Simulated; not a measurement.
# Ho4Si8Ir4, PBE: a self-consistent calculation at fixed positions

Program: an electronic-structure code (development build), plane waves with its own PAW datasets. The cell is disordered. It was generated, and needn't be a real material.

## Input

Lengths are in Å, energies in eV and positions fractional. Keys for the starting density, mixing and convergence are left out.

```yaml
crystal:
  lattice:
    - [7.72312, -0.42235, 0.907621]
    - [0.456567, 5.29113, -0.659344]
    - [0.442668, 0.436431, 7.826627]
  atoms:
    - { symbol: Ho, position: [0.294398, 0.363146, 0.018043] }
    - { symbol: Ho, position: [0.001731, 0.912966, 0.043012] }
    - { symbol: Si, position: [0.883317, 0.488782, 0.649524] }
    - { symbol: Si, position: [0.63497, 0.112557, 0.422294] }
    - { symbol: Si, position: [0.383379, 0.85062, 0.908515] }
    - { symbol: Si, position: [0.828545, 0.066273, 0.610024] }
    - { symbol: Ho, position: [0.234715, 0.783863, 0.344854] }
    - { symbol: Ho, position: [0.891901, 0.44036, 0.285615] }
    - { symbol: Si, position: [0.071052, 0.254419, 0.777481] }
    - { symbol: Si, position: [0.64246, 0.636686, 0.946383] }
    - { symbol: Si, position: [0.048854, 0.836844, 0.684701] }
    - { symbol: Si, position: [0.592659, 0.313484, 0.751607] }
    - { symbol: Ir, position: [0.306046, 0.556141, 0.668083] }
    - { symbol: Ir, position: [0.36303, 0.059479, 0.636866] }
    - { symbol: Ir, position: [0.628398, 0.709751, 0.568254] }
    - { symbol: Ir, position: [0.547336, 0.019936, 0.13874] }
kpoints:
  mp_grid: { grid: [3, 4, 3], shift: [0.0, 0.0, 0.0] }
magnetization:
  spin_polarized: false
scf:
  occupations: { method: fermi_dirac }
  lower_state_search: "off"
hamiltonian:
  pseudopotentials: { kind: paw }
  xc: pbe
basis:
  ecutwfc: 420
```

## Result

- Free energy: -98095.5140 eV per cell, -6130.9696 eV per atom (its zero depends on the PAW datasets)
- Energy extrapolated to zero smearing: -98094.1382 eV per cell
- Valence electrons: 184
- k-points at the start of the run: 19
- Spin: not polarised

Electrons near each atom are the smooth valence density's integral over a sphere (radii in Å: Ho 1.40, Si 1.40, Ir 1.40). The spheres may overlap, only waves up to 11 Å⁻¹ are summed, and the values aren't ionic charges.

| Atom | Electrons |
|---|---|
| Ho 1 | 19.13 |
| Ho 2 | 19.04 |
| Si 3 | 3.83 |
| Si 4 | 3.63 |
| Si 5 | 3.64 |
| Si 6 | 3.88 |
| Ho 7 | 19.00 |
| Ho 8 | 19.01 |
| Si 9 | 3.72 |
| Si 10 | 3.39 |
| Si 11 | 3.92 |
| Si 12 | 3.73 |
| Ir 13 | 16.12 |
| Ir 14 | 16.18 |
| Ir 15 | 16.08 |
| Ir 16 | 15.90 |

Long-wave Fourier components of the smooth valence density, as its integral over the cell times exp(-iG·r), in electrons:

| h k l | d, Å | Re | Im |
|---|---|---|---|
| 0 0 1 | 7.721 | -1.53 | -6.46 |
| 1 0 0 | 7.673 | -9.71 | -29.1 |
| 1 0 1 | 5.976 | 24.6 | -27.5 |
| 0 1 0 | 5.339 | 3.21 | 16.6 |
| 1 0 -1 | 5.030 | 0.80 | 12.8 |
| 0 1 -1 | 4.535 | 8.93 | -15.7 |
| 1 1 0 | 4.441 | -6.05 | 2.40 |
| 1 -1 0 | 4.326 | -11.0 | -3.28 |
| 0 1 1 | 4.260 | 13.8 | -23.6 |
| 1 -1 1 | 4.042 | 15.5 | 33.4 |
| 1 1 1 | 3.923 | -6.59 | 29.7 |
| 0 0 2 | 3.861 | 5.03 | -33.7 |
| 2 0 0 | 3.836 | -9.15 | 18.5 |
| 1 1 -1 | 3.780 | 2.76 | 32.2 |

This state isn't known to be the ground state.
